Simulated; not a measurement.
# Ba, PBE: a self-consistent calculation at fixed positions

Program: an electronic-structure code (development build), plane waves with its own PAW datasets. The system is an isolated atom, molecule or cluster in a periodic box.

## Input

Lengths are in Å, energies in eV and positions fractional. Keys for the starting density, mixing and convergence are left out.

```yaml
crystal:
  lattice:
    - [8.962995, 0.0, 0.0]
    - [0.0, 8.962995, 0.0]
    - [0.0, 0.0, 8.962995]
  atoms:
    - { symbol: Ba, position: [0.5, 0.5, 0.5], spin: 2.0 }
kpoints:
  mp_grid: { grid: [1, 1, 1], shift: [0.0, 0.0, 0.0] }
magnetization:
  spin_polarized: true
scf:
  occupations: { method: fermi_dirac }
hamiltonian:
  pseudopotentials: { kind: paw }
  xc: pbe
basis:
  ecutwfc: 420
```

## Result

- Free energy: -5947.9189 eV per cell, -5947.9189 eV per atom (its zero depends on the PAW datasets)
- Energy extrapolated to zero smearing: -5947.9122 eV per cell
- Valence electrons: 10
- k-points at the start of the run: 1
- Spin: collinear, with every site's spin moment under 0.01 μB

Electrons near each atom are the smooth valence density's integral over a sphere (radii in Å: Ba 1.40). The spheres may overlap, only waves up to 11 Å⁻¹ are summed, and the values aren't ionic charges.

| Atom | Electrons |
|---|---|
| Ba 1 | 7.19 |

Long-wave Fourier components of the smooth valence density, as its integral over the cell times exp(-iG·r), in electrons:

| h k l | d, Å | Re | Im |
|---|---|---|---|
| 0 0 1 | 8.963 | -8.33 | 0.00 |
| 0 1 0 | 8.963 | -8.33 | 0.00 |
| 1 0 0 | 8.963 | -8.33 | 0.00 |
| 0 1 1 | 6.338 | 7.17 | 0.00 |
| 0 1 -1 | 6.338 | 7.17 | 0.00 |
| 1 0 1 | 6.338 | 7.17 | 0.00 |
| 1 0 -1 | 6.338 | 7.17 | 0.00 |
| 1 1 0 | 6.338 | 7.17 | 0.00 |
| 1 -1 0 | 6.338 | 7.17 | 0.00 |
| 1 1 1 | 5.175 | -6.30 | 0.00 |
| 1 1 -1 | 5.175 | -6.30 | 0.00 |
| 1 -1 1 | 5.175 | -6.30 | 0.00 |
| 1 -1 -1 | 5.175 | -6.30 | 0.00 |
| 0 0 2 | 4.481 | 5.65 | 0.00 |

This state isn't known to be the ground state.
